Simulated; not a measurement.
# Si2, a composed functional: a self-consistent calculation at fixed positions

Program: an electronic-structure code (development build), plane waves with its own PAW datasets. The cell is a known structure type with other elements put in, at an estimated volume. It was generated, and needn't be a real material.

## Input

Lengths are in Å, energies in eV and positions fractional. Keys for the starting density, mixing and convergence are left out.

```yaml
crystal:
  lattice:
    - [1.530362, 2.65066, 0.0]
    - [-1.530362, 2.65066, 0.0]
    - [0.0, 0.0, 4.873034]
  atoms:
    - { symbol: Si, position: [0.33333, 0.33334, 0.25] }
    - { symbol: Si, position: [0.66666, 0.66667, 0.75] }
kpoints:
  mp_grid: { grid: [7, 7, 4], shift: [0.0, 0.0, 0.0] }
magnetization:
  spin_polarized: false
scf:
  occupations: { method: methfessel_paxton, width: 0.157 }
  lower_state_search: "off"
hamiltonian:
  pseudopotentials: { kind: paw }
  xc: { exchange: { slater: 0.83, pbe: 0.17 }, correlation: pbe }
basis:
  ecutwfc: 420
```

## Result

- Free energy: -1201.5294 eV per cell, -600.7647 eV per atom (its zero depends on the PAW datasets)
- Energy extrapolated to zero smearing: -1201.5291 eV per cell
- Valence electrons: 8
- k-points at the start of the run: 24
- Spin: not polarised

Electrons near each atom are the smooth valence density's integral over a sphere (radii in Å: Si 1.40). The spheres may overlap, only waves up to 11 Å⁻¹ are summed, and the values aren't ionic charges.

| Atom | Electrons |
|---|---|
| Si 1 | 2.83 |
| Si 2 | 2.83 |

Long-wave Fourier components of the smooth valence density, as its integral over the cell times exp(-iG·r), in electrons:

| h k l | d, Å | Re | Im |
|---|---|---|---|
| 0 1 0 | 2.651 | -0.58 | 0.00 |
| 1 0 0 | 2.651 | -0.58 | 0.00 |
| 1 1 0 | 2.651 | -0.58 | 0.00 |
| 0 0 2 | 2.437 | -0.72 | 0.00 |
| 0 1 1 | 2.329 | -0.47 | 0.00 |
| 0 1 -1 | 2.329 | 0.47 | 0.00 |
| 1 0 1 | 2.329 | -0.47 | 0.00 |
| 1 0 -1 | 2.329 | 0.47 | 0.00 |
| 1 1 1 | 2.329 | 0.47 | 0.00 |
| 1 1 -1 | 2.329 | -0.47 | 0.00 |
| 0 1 2 | 1.794 | -0.08 | 0.00 |
| 0 1 -2 | 1.794 | -0.08 | 0.00 |
| 1 0 2 | 1.794 | -0.08 | 0.00 |
| 1 0 -2 | 1.794 | -0.08 | 0.00 |

This state isn't known to be the ground state.
